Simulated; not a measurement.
# Sb2Te2I2P, PBE: a self-consistent calculation at fixed positions

Program: an electronic-structure code (development build), plane waves with its own PAW datasets. The cell is a crystal's, with a point defect. It was generated, and needn't be a real material.

## Input

Lengths are in Å, energies in eV and positions fractional. Keys for the starting density, mixing and convergence are left out.

```yaml
crystal:
  lattice:
    - [7.704186, -0.00141, -0.000939]
    - [0.414773, 6.062061, 3.992099]
    - [-1.199343, -1.034344, 3.995816]
  atoms:
    - { symbol: Sb, position: [0.733984, 0.514858, 0.636385] }
    - { symbol: Sb, position: [0.246966, 0.474742, 0.383713] }
    - { symbol: Te, position: [0.097556, 0.294669, 0.865032] }
    - { symbol: Te, position: [0.924437, 0.731042, 0.098471] }
    - { symbol: I, position: [0.648083, 0.207362, 0.242042] }
    - { symbol: I, position: [0.349127, 0.779465, 0.787716] }
    - { symbol: P, position: [0.008326, 0.90842, 0.678753] }
kpoints:
  mp_grid: { grid: [3, 3, 5], shift: [0.5, 0.5, 0.5] }
magnetization:
  spin_polarized: false
scf:
  occupations: { method: fermi_dirac }
  lower_state_search: "off"
hamiltonian:
  pseudopotentials: { kind: paw }
  xc: pbe
basis:
  ecutwfc: 420
```

## Result

- Free energy: -42707.6477 eV per cell, -6101.0925 eV per atom (its zero depends on the PAW datasets)
- Energy extrapolated to zero smearing: -42707.5606 eV per cell
- Valence electrons: 101
- k-points at the start of the run: 23
- Spin: not polarised

Electrons near each atom are the smooth valence density's integral over a sphere (radii in Å: Sb 1.40, Te 1.40, I 1.40, P 1.39). The spheres may overlap, only waves up to 11 Å⁻¹ are summed, and the values aren't ionic charges.

| Atom | Electrons |
|---|---|
| Sb 1 | 12.93 |
| Sb 2 | 13.09 |
| Te 3 | 14.14 |
| Te 4 | 14.36 |
| I 5 | 15.03 |
| I 6 | 15.09 |
| P 7 | 4.65 |

Long-wave Fourier components of the smooth valence density, as its integral over the cell times exp(-iG·r), in electrons:

| h k l | d, Å | Re | Im |
|---|---|---|---|
| 1 0 0 | 7.313 | 9.45 | -2.12 |
| 0 1 0 | 6.869 | -21.5 | 2.07 |
| 1 1 0 | 5.434 | 1.91 | 5.26 |
| 1 -1 0 | 4.667 | -9.68 | -0.91 |
| 1 0 -1 | 3.999 | -0.76 | -4.04 |
| 0 1 1 | 3.995 | -0.73 | 2.60 |
| 0 0 1 | 3.906 | 4.23 | 4.95 |
| 1 -1 -1 | 3.902 | 6.48 | -4.55 |
| 2 0 0 | 3.656 | -14.7 | -4.16 |
| 2 1 0 | 3.451 | -20.7 | 7.05 |
| 0 2 0 | 3.435 | -19.2 | 4.65 |
| 1 2 0 | 3.307 | 12.6 | 6.79 |
| 2 0 -1 | 3.212 | 25.0 | 3.65 |
| 1 1 1 | 3.210 | 30.4 | 0.70 |

This state isn't known to be the ground state.
